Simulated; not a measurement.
# K4Li4F4, a composed functional: a self-consistent calculation at fixed positions

Program: an electronic-structure code (development build), plane waves with its own PAW datasets. The cell is a known structure type with other elements put in, at an estimated volume. It was generated, and needn't be a real material.

## Input

Lengths are in Å, energies in eV and positions fractional. Keys for the starting density, mixing and convergence are left out.

```yaml
crystal:
  lattice:
    - [0.0, 0.0, 5.59702]
    - [4.776944, -4.776944, 2.79851]
    - [4.776944, 4.776944, -2.79851]
  atoms:
    - { symbol: K, position: [0.25, 0.184, 0.184] }
    - { symbol: K, position: [0.566, 0.184, 0.816] }
    - { symbol: K, position: [0.25, 0.816, 0.816] }
    - { symbol: K, position: [0.934, 0.816, 0.184] }
    - { symbol: Li, position: [0.897, 0.203, 0.497] }
    - { symbol: Li, position: [0.9, 0.497, 0.797] }
    - { symbol: Li, position: [0.603, 0.797, 0.503] }
    - { symbol: Li, position: [0.6, 0.503, 0.203] }
    - { symbol: F, position: [0.75, 0.18, 0.18] }
    - { symbol: F, position: [0.07, 0.18, 0.82] }
    - { symbol: F, position: [0.75, 0.82, 0.82] }
    - { symbol: F, position: [0.43, 0.82, 0.18] }
kpoints:
  mp_grid: { grid: [4, 3, 3], shift: [0.5, 0.5, 0.5] }
magnetization:
  spin_polarized: false
scf:
  occupations: { method: fermi_dirac, width: 0.0126 }
  lower_state_search: "off"
hamiltonian:
  pseudopotentials: { kind: paw }
  xc:
    exchange: { pbe: { weight: 1.0, kappa: 0.666, mu: 0.221 } }
    correlation: { pbe: { weight: 1.0, beta: 0.0665 } }
basis:
  ecutwfc: 420
```

## Result

- Free energy: -10202.9051 eV per cell, -850.2421 eV per atom (its zero depends on the PAW datasets)
- Energy extrapolated to zero smearing: -10202.9041 eV per cell
- Valence electrons: 76
- k-points at the start of the run: 18
- Spin: not polarised

Electrons near each atom are the smooth valence density's integral over a sphere (radii in Å: K 1.40, Li 1.40, F 0.96). The spheres may overlap, only waves up to 11 Å⁻¹ are summed, and the values aren't ionic charges.

| Atom | Electrons |
|---|---|
| K 1 | 7.90 |
| K 2 | 7.90 |
| K 3 | 7.90 |
| K 4 | 7.90 |
| Li 5 | 2.56 |
| Li 6 | 2.56 |
| Li 7 | 2.56 |
| Li 8 | 2.56 |
| F 9 | 6.69 |
| F 10 | 6.69 |
| F 11 | 6.69 |
| F 12 | 6.69 |

Long-wave Fourier components of the smooth valence density, as its integral over the cell times exp(-iG·r), in electrons:

| h k l | d, Å | Re | Im |
|---|---|---|---|
| 0 0 1 | 6.756 | 20.2 | 0.00 |
| 0 1 0 | 6.756 | 20.2 | 0.00 |
| 1 0 0 | 4.829 | 0.00 | 4.70 |
| 1 0 -1 | 4.829 | 0.00 | -4.69 |
| 1 1 0 | 4.829 | 0.00 | -4.69 |
| 1 1 -1 | 4.829 | 0.00 | 4.68 |
| 0 1 1 | 4.777 | 6.70 | 0.00 |
| 0 1 -1 | 4.777 | 6.70 | 0.00 |
| 1 0 1 | 3.396 | 0.00 | 1.64 |
| 1 0 -2 | 3.396 | 0.00 | -1.78 |
| 1 1 1 | 3.396 | 0.00 | -1.80 |
| 1 1 -2 | 3.396 | 0.00 | 1.63 |
| 1 2 0 | 3.396 | 0.00 | -1.63 |
| 1 2 -1 | 3.396 | 0.00 | 1.79 |

This state isn't known to be the ground state.
